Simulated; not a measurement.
# Pt5La, a composed functional: a self-consistent calculation at fixed positions

Program: an electronic-structure code (development build), plane waves with its own PAW datasets. The cell is a known structure type with other elements put in, at an estimated volume. It was generated, and needn't be a real material.

## Input

Lengths are in Å, energies in eV and positions fractional. Keys for the starting density, mixing and convergence are left out.

```yaml
crystal:
  lattice:
    - [5.337903, 0.0, 0.0]
    - [-2.668951, 4.62276, 0.0]
    - [0.0, 0.0, 4.316214]
  atoms:
    - { symbol: Pt, position: [0.5, 0.0, 0.5] }
    - { symbol: Pt, position: [0.5, 0.5, 0.5] }
    - { symbol: Pt, position: [0.0, 0.5, 0.5] }
    - { symbol: Pt, position: [0.3333, 0.6667, 0.0] }
    - { symbol: Pt, position: [0.6666, 0.3333, 0.0] }
    - { symbol: La, position: [0.0, 0.0, 0.0] }
kpoints:
  mp_grid: { grid: [4, 4, 4], shift: [0.0, 0.0, 0.5] }
magnetization:
  spin_polarized: false
scf:
  occupations: { method: gaussian, width: 0.0182 }
  lower_state_search: "off"
hamiltonian:
  pseudopotentials: { kind: paw }
  xc: { exchange: r2scan, correlation: pbesol }
basis:
  ecutwfc: 500
```

## Result

- Free energy: -69031.6616 eV per cell, -11505.2769 eV per atom (its zero depends on the PAW datasets)
- Energy extrapolated to zero smearing: -69031.6613 eV per cell
- Valence electrons: 101
- k-points at the start of the run: 14
- Spin: not polarised

Electrons near each atom are the smooth valence density's integral over a sphere (radii in Å: Pt 1.40, La 1.40). The spheres may overlap, only waves up to 11 Å⁻¹ are summed, and the values aren't ionic charges.

| Atom | Electrons |
|---|---|
| Pt 1 | 17.28 |
| Pt 2 | 17.28 |
| Pt 3 | 17.28 |
| Pt 4 | 17.28 |
| Pt 5 | 17.28 |
| La 6 | 8.19 |

Long-wave Fourier components of the smooth valence density, as its integral over the cell times exp(-iG·r), in electrons:

| h k l | d, Å | Re | Im |
|---|---|---|---|
| 0 1 0 | 4.623 | -22.0 | 0.00 |
| 1 0 0 | 4.623 | -22.0 | 0.00 |
| 1 -1 0 | 4.623 | -22.0 | 0.00 |
| 0 0 1 | 4.316 | -7.47 | 0.00 |
| 0 1 1 | 3.155 | 4.29 | 0.00 |
| 0 1 -1 | 3.155 | 4.29 | 0.00 |
| 1 0 1 | 3.155 | 4.28 | 0.00 |
| 1 0 -1 | 3.155 | 4.28 | 0.00 |
| 1 -1 1 | 3.155 | 4.28 | 0.00 |
| 1 -1 -1 | 3.155 | 4.28 | 0.00 |
| 1 -2 0 | 2.669 | 12.6 | 0.01 |
| 1 1 0 | 2.669 | 12.6 | 0.01 |
| 2 -1 0 | 2.669 | 12.6 | 0.01 |
| 0 2 0 | 2.311 | 18.2 | 0.00 |

This state isn't known to be the ground state.
